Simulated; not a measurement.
# Fe2Ge2Pr, PBE: a self-consistent calculation at fixed positions

Program: an electronic-structure code (development build), plane waves with its own PAW datasets. The cell is strained, with displaced atoms. It was generated, and needn't be a real material.

## Input

Lengths are in Å, energies in eV and positions fractional. Keys for the starting density, mixing and convergence are left out.

```yaml
crystal:
  lattice:
    - [0.012638, 3.909459, 0.111181]
    - [4.210192, 0.012638, 0.023288]
    - [2.081439, 1.817939, -5.205426]
  atoms:
    - { symbol: Fe, position: [0.756959, 0.232913, 0.497034] }
    - { symbol: Fe, position: [0.258896, 0.72576, 0.49948] }
    - { symbol: Ge, position: [0.318366, 0.383968, 0.254413] }
    - { symbol: Ge, position: [0.645878, 0.629079, 0.748143] }
    - { symbol: Pr, position: [0.000172, 0.996142, 0.989319] }
kpoints:
  mp_grid: { grid: [5, 5, 4], shift: [0.5, 0.0, 0.0] }
magnetization:
  spin_polarized: false
scf:
  occupations: { method: fermi_dirac }
  lower_state_search: "off"
hamiltonian:
  pseudopotentials: { kind: paw }
  xc: pbe
basis:
  ecutwfc: 420
```

## Result

- Free energy: -24486.6533 eV per cell, -4897.3307 eV per atom (its zero depends on the PAW datasets)
- Energy extrapolated to zero smearing: -24486.3964 eV per cell
- Valence electrons: 73
- k-points at the start of the run: 51
- Spin: not polarised

Electrons near each atom are the smooth valence density's integral over a sphere (radii in Å: Fe 1.40, Ge 1.40, Pr 1.40). The spheres may overlap, only waves up to 11 Å⁻¹ are summed, and the values aren't ionic charges.

| Atom | Electrons |
|---|---|
| Fe 1 | 15.85 |
| Fe 2 | 15.81 |
| Ge 3 | 13.36 |
| Ge 4 | 13.31 |
| Pr 5 | 10.40 |

Long-wave Fourier components of the smooth valence density, as the integral over the cell of the density times exp(-iG·r), in electrons:

| h k l | d, Å | Re | Im |
|---|---|---|---|
| 0 0 1 | 5.266 | -19.5 | 0.34 |
| 0 1 0 | 3.924 | -8.78 | 0.77 |
| 0 1 1 | 3.894 | -7.05 | 1.50 |
| 1 0 0 | 3.729 | -3.92 | -1.25 |
| 1 0 1 | 3.597 | -10.6 | -1.43 |
| 1 1 1 | 2.871 | 1.33 | -0.39 |
| 1 -1 0 | 2.855 | 1.20 | 6.67 |
| 0 1 -1 | 2.711 | 18.3 | -0.55 |
| 1 0 -1 | 2.686 | 20.2 | 1.58 |
| 0 1 2 | 2.682 | 17.9 | -0.06 |
| 0 0 2 | 2.633 | 7.51 | 1.36 |
| 1 1 0 | 2.574 | 21.0 | 1.47 |
| 1 -1 -1 | 2.545 | 19.6 | -5.10 |
| 1 0 2 | 2.542 | 13.2 | 1.50 |

This state isn't known to be the ground state. Spin polarisation was switched off, and a magnetic state may lie much lower.
